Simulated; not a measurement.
# Pd2B12, PBE: a self-consistent calculation at fixed positions

Program: an electronic-structure code (development build), plane waves with its own PAW datasets. The cell is a slab in vacuum. It was generated, and needn't be a real material.

## Input

Lengths are in Å, energies in eV and positions fractional. Keys for the starting density, mixing and convergence are left out.

```yaml
crystal:
  lattice:
    - [3.779885, 0.0, 0.0]
    - [-0.145451, -3.827189, 0.0]
    - [0.0, 0.0, 15.330229]
  atoms:
    - { symbol: Pd, position: [0.992435, 0.000787, 0.216785] }
    - { symbol: Pd, position: [0.943246, 0.929868, 0.460672] }
    - { symbol: B, position: [0.521089, 0.466751, 0.026838] }
    - { symbol: B, position: [0.471922, 0.493021, 0.27276] }
    - { symbol: B, position: [0.48841, 0.188321, 0.099275] }
    - { symbol: B, position: [0.470944, 0.125547, 0.339624] }
    - { symbol: B, position: [0.464324, 0.462348, 0.167667] }
    - { symbol: B, position: [0.479779, 0.447774, 0.41264] }
    - { symbol: B, position: [0.497439, 0.795571, 0.09914] }
    - { symbol: B, position: [0.490315, 0.743374, 0.335075] }
    - { symbol: B, position: [0.182371, 0.496487, 0.094849] }
    - { symbol: B, position: [0.181312, 0.485945, 0.343882] }
    - { symbol: B, position: [0.820982, 0.500028, 0.098249] }
    - { symbol: B, position: [0.742876, 0.48951, 0.341138] }
kpoints:
  mp_grid: { grid: [5, 5, 1], shift: [0.0, 0.5, 0.0] }
magnetization:
  spin_polarized: false
scf:
  occupations: { method: fermi_dirac }
  lower_state_search: "off"
hamiltonian:
  pseudopotentials: { kind: paw }
  xc: pbe
basis:
  ecutwfc: 420
```

## Result

- Free energy: -15798.2848 eV per cell, -1128.4489 eV per atom (its zero depends on the PAW datasets)
- Energy extrapolated to zero smearing: -15798.1676 eV per cell
- Valence electrons: 72
- k-points at the start of the run: 13
- Spin: not polarised

Electrons near each atom are the smooth valence density's integral over a sphere (radii in Å: Pd 1.40, B 1.15). The spheres may overlap, only waves up to 11 Å⁻¹ are summed, and the values aren't ionic charges.

| Atom | Electrons |
|---|---|
| Pd 1 | 17.03 |
| Pd 2 | 16.92 |
| B 3 | 3.55 |
| B 4 | 4.58 |
| B 5 | 4.32 |
| B 6 | 3.82 |
| B 7 | 4.19 |
| B 8 | 3.77 |
| B 9 | 4.01 |
| B 10 | 5.05 |
| B 11 | 4.35 |
| B 12 | 4.17 |
| B 13 | 4.18 |
| B 14 | 4.64 |

Long-wave Fourier components of the smooth valence density, as its integral over the cell times exp(-iG·r), in electrons:

| h k l | d, Å | Re | Im |
|---|---|---|---|
| 0 0 1 | 15.330 | -8.78 | -45.6 |
| 0 0 2 | 7.665 | -1.77 | 0.62 |
| 0 0 3 | 5.110 | -12.6 | -9.47 |
| 0 0 4 | 3.833 | 6.71 | 11.4 |
| 0 1 0 | 3.827 | 13.4 | 4.59 |
| 1 0 0 | 3.777 | 13.6 | 4.13 |
| 0 1 1 | 3.713 | -9.58 | -13.6 |
| 0 1 -1 | 3.713 | -11.2 | 2.10 |
| 1 0 1 | 3.667 | -9.51 | -11.7 |
| 1 0 -1 | 3.667 | -11.0 | 3.38 |
| 0 1 2 | 3.424 | -3.90 | 4.79 |
| 0 1 -2 | 3.424 | 1.83 | 3.91 |
| 1 0 2 | 3.388 | -1.83 | 3.92 |
| 1 0 -2 | 3.388 | 1.75 | 3.80 |

This state isn't known to be the ground state.
